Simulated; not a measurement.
# B2Co3Hf, PBE: a self-consistent calculation at fixed positions

Program: an electronic-structure code (development build), plane waves with its own PAW datasets. The cell matches entry 1511014 of the Crystallography Open Database, at 1.032 times its volume per atom.

## Input

Lengths are in Å, energies in eV and positions fractional. Keys for the starting density, mixing and convergence are left out.

```yaml
crystal:
  lattice:
    - [2.445935, 4.236481, 0.0]
    - [-2.445935, 4.236481, 0.0]
    - [0.0, 0.0, 3.068537]
  atoms:
    - { symbol: B, position: [0.3333, 0.3334, 0.0] }
    - { symbol: B, position: [0.6666, 0.6667, 0.0] }
    - { symbol: Co, position: [0.5, 0.5, 0.5] }
    - { symbol: Co, position: [0.5, 0.0, 0.5] }
    - { symbol: Co, position: [0.0, 0.5, 0.5] }
    - { symbol: Hf, position: [0.0, 0.0, 0.0] }
kpoints:
  mp_grid: { grid: [4, 4, 6], shift: [0.0, 0.0, 0.5] }
magnetization:
  spin_polarized: false
scf:
  occupations: { method: fermi_dirac }
  lower_state_search: "off"
hamiltonian:
  pseudopotentials: { kind: paw }
  xc: pbe
basis:
  ecutwfc: 420
```

## Result

- Free energy: -31415.1031 eV per cell, -5235.8505 eV per atom (its zero depends on the PAW datasets)
- Energy extrapolated to zero smearing: -31415.0497 eV per cell
- Valence electrons: 83
- k-points at the start of the run: 21
- Spin: not polarised

Electrons near each atom are the smooth valence density's integral over a sphere (radii in Å: B 1.15, Co 1.39, Hf 1.40). The spheres may overlap, only waves up to 11 Å⁻¹ are summed, and the values aren't ionic charges.

| Atom | Electrons |
|---|---|
| B 1 | 3.08 |
| B 2 | 3.08 |
| Co 3 | 17.49 |
| Co 4 | 17.49 |
| Co 5 | 17.49 |
| Hf 6 | 23.84 |

Long-wave Fourier components of the smooth valence density, as its integral over the cell times exp(-iG·r), in electrons:

| h k l | d, Å | Re | Im |
|---|---|---|---|
| 0 1 0 | 4.237 | 4.28 | 0.00 |
| 1 0 0 | 4.237 | 4.28 | 0.00 |
| 1 1 0 | 4.237 | 4.28 | 0.00 |
| 0 0 1 | 3.068 | -17.9 | 0.00 |
| 0 1 1 | 2.485 | 25.4 | 0.00 |
| 0 1 -1 | 2.485 | 25.4 | 0.00 |
| 1 0 1 | 2.485 | 25.4 | 0.00 |
| 1 0 -1 | 2.485 | 25.4 | 0.00 |
| 1 1 1 | 2.485 | 25.4 | 0.00 |
| 1 1 -1 | 2.485 | 25.4 | 0.00 |
| 1 -1 0 | 2.446 | 5.44 | 0.00 |
| 1 2 0 | 2.446 | 5.44 | 0.00 |
| 2 1 0 | 2.446 | 5.44 | 0.00 |
| 0 2 0 | 2.118 | 42.3 | 0.00 |

This state isn't known to be the ground state.
